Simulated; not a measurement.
# Zn2SrSb2, PBE: a self-consistent calculation at fixed positions

Program: an electronic-structure code (development build), plane waves with its own PAW datasets. The cell matches entry 7221361 of the Crystallography Open Database, at 1.040 times its volume per atom.

## Input

Lengths are in Å, energies in eV and positions fractional. Keys for the starting density, mixing and convergence are left out.

```yaml
crystal:
  lattice:
    - [2.279966, 3.949013, 0.0]
    - [-2.279966, 3.949013, 0.0]
    - [0.0, 0.0, 7.818764]
  atoms:
    - { symbol: Zn, position: [0.3333, 0.3334, 0.6311] }
    - { symbol: Zn, position: [0.6667, 0.6666, 0.3689] }
    - { symbol: Sr, position: [0.0, 0.0, 0.0] }
    - { symbol: Sb, position: [0.3333, 0.3334, 0.2688] }
    - { symbol: Sb, position: [0.6667, 0.6666, 0.7312] }
kpoints:
  mp_grid: { grid: [5, 5, 3], shift: [0.0, 0.0, 0.0] }
magnetization:
  spin_polarized: false
scf:
  occupations: { method: fermi_dirac }
  lower_state_search: "off"
hamiltonian:
  pseudopotentials: { kind: paw }
  xc: pbe
basis:
  ecutwfc: 420
```

## Result

- Free energy: -23153.6527 eV per cell, -4630.7305 eV per atom (its zero depends on the PAW datasets)
- Energy extrapolated to zero smearing: -23153.6465 eV per cell
- Valence electrons: 64
- k-points at the start of the run: 24
- Spin: not polarised

Electrons near each atom are the smooth valence density's integral over a sphere (radii in Å: Zn 1.40, Sr 1.40, Sb 1.40). The spheres may overlap, only waves up to 11 Å⁻¹ are summed, and the values aren't ionic charges.

| Atom | Electrons |
|---|---|
| Zn 1 | 11.09 |
| Zn 2 | 11.09 |
| Sr 3 | 8.01 |
| Sb 4 | 13.23 |
| Sb 5 | 13.23 |

Long-wave Fourier components of the smooth valence density, as its integral over the cell times exp(-iG·r), in electrons:

| h k l | d, Å | Re | Im |
|---|---|---|---|
| 0 0 1 | 7.819 | -9.93 | 0.00 |
| 0 1 0 | 3.949 | -14.4 | 0.00 |
| 1 0 0 | 3.949 | -14.4 | 0.00 |
| 1 1 0 | 3.949 | -14.4 | 0.00 |
| 0 0 2 | 3.909 | -16.5 | 0.00 |
| 0 1 1 | 3.525 | 7.04 | 0.00 |
| 0 1 -1 | 3.525 | 18.5 | 0.00 |
| 1 0 1 | 3.525 | 7.03 | 0.00 |
| 1 0 -1 | 3.525 | 18.5 | 0.00 |
| 1 1 1 | 3.525 | 18.5 | 0.00 |
| 1 1 -1 | 3.525 | 7.03 | 0.00 |
| 0 1 2 | 2.778 | 2.36 | 0.00 |
| 0 1 -2 | 2.778 | 23.5 | 0.00 |
| 1 0 2 | 2.778 | 2.34 | 0.00 |

This state isn't known to be the ground state.
